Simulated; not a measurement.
# Mn2Sn2Sr2, a composed functional: a self-consistent calculation at fixed positions

Program: an electronic-structure code (development build), plane waves with its own PAW datasets. The cell is disordered. It was generated, and needn't be a real material.

## Input

Lengths are in Å, energies in eV and positions fractional. Keys for the starting density, mixing and convergence are left out.

```yaml
crystal:
  lattice:
    - [7.088676, 0.493334, -0.824468]
    - [-1.042286, 5.702915, 0.670213]
    - [0.114848, -0.113121, 4.419444]
  atoms:
    - { symbol: Mn, position: [0.668869, 0.735045, 0.779778] }
    - { symbol: Mn, position: [0.80213, 0.390297, 0.221393] }
    - { symbol: Sn, position: [0.942518, 0.107694, 0.763869] }
    - { symbol: Sn, position: [0.552823, 0.279138, 0.698542] }
    - { symbol: Sr, position: [0.406711, 0.927357, 0.222568] }
    - { symbol: Sr, position: [0.095235, 0.622666, 0.723582] }
kpoints:
  mp_grid: { grid: [3, 3, 4], shift: [0.0, 0.0, 0.5] }
magnetization:
  spin_polarized: false
scf:
  occupations: { method: cold, width: 0.1777 }
  lower_state_search: "off"
hamiltonian:
  pseudopotentials: { kind: paw }
  xc: { exchange: { rpw86: 0.32, b88: 0.68 }, correlation: pbe }
basis:
  ecutwfc: 420
```

## Result

- Free energy: -27055.0623 eV per cell, -4509.1770 eV per atom (its zero depends on the PAW datasets)
- Energy extrapolated to zero smearing: -27055.0634 eV per cell
- Valence electrons: 78
- k-points at the start of the run: 18
- Spin: not polarised

Electrons near each atom are the smooth valence density's integral over a sphere (radii in Å: Mn 1.40, Sn 1.40, Sr 1.40). The spheres may overlap, only waves up to 11 Å⁻¹ are summed, and the values aren't ionic charges.

| Atom | Electrons |
|---|---|
| Mn 1 | 14.12 |
| Mn 2 | 14.07 |
| Sn 3 | 12.27 |
| Sn 4 | 12.29 |
| Sr 5 | 8.10 |
| Sr 6 | 8.11 |

Long-wave Fourier components of the smooth valence density, as its integral over the cell times exp(-iG·r), in electrons:

| h k l | d, Å | Re | Im |
|---|---|---|---|
| 1 0 0 | 7.076 | -2.48 | 24.6 |
| 0 1 0 | 5.776 | -3.19 | -5.50 |
| 1 -1 0 | 4.752 | -8.77 | -5.03 |
| 0 0 1 | 4.392 | 2.17 | 20.6 |
| 1 1 0 | 4.240 | 4.54 | -12.0 |
| 1 0 -1 | 3.876 | 7.18 | 2.63 |
| 0 1 1 | 3.629 | -4.37 | 7.58 |
| 1 0 1 | 3.602 | -3.52 | 3.42 |
| 2 0 0 | 3.538 | 3.74 | -2.29 |
| 1 -1 -1 | 3.430 | 10.2 | -19.4 |
| 0 1 -1 | 3.376 | 6.11 | -1.59 |
| 2 -1 0 | 3.186 | -1.36 | 17.4 |
| 1 1 1 | 3.059 | -18.3 | -5.91 |
| 1 -1 1 | 3.053 | -7.77 | 24.2 |

This state isn't known to be the ground state.
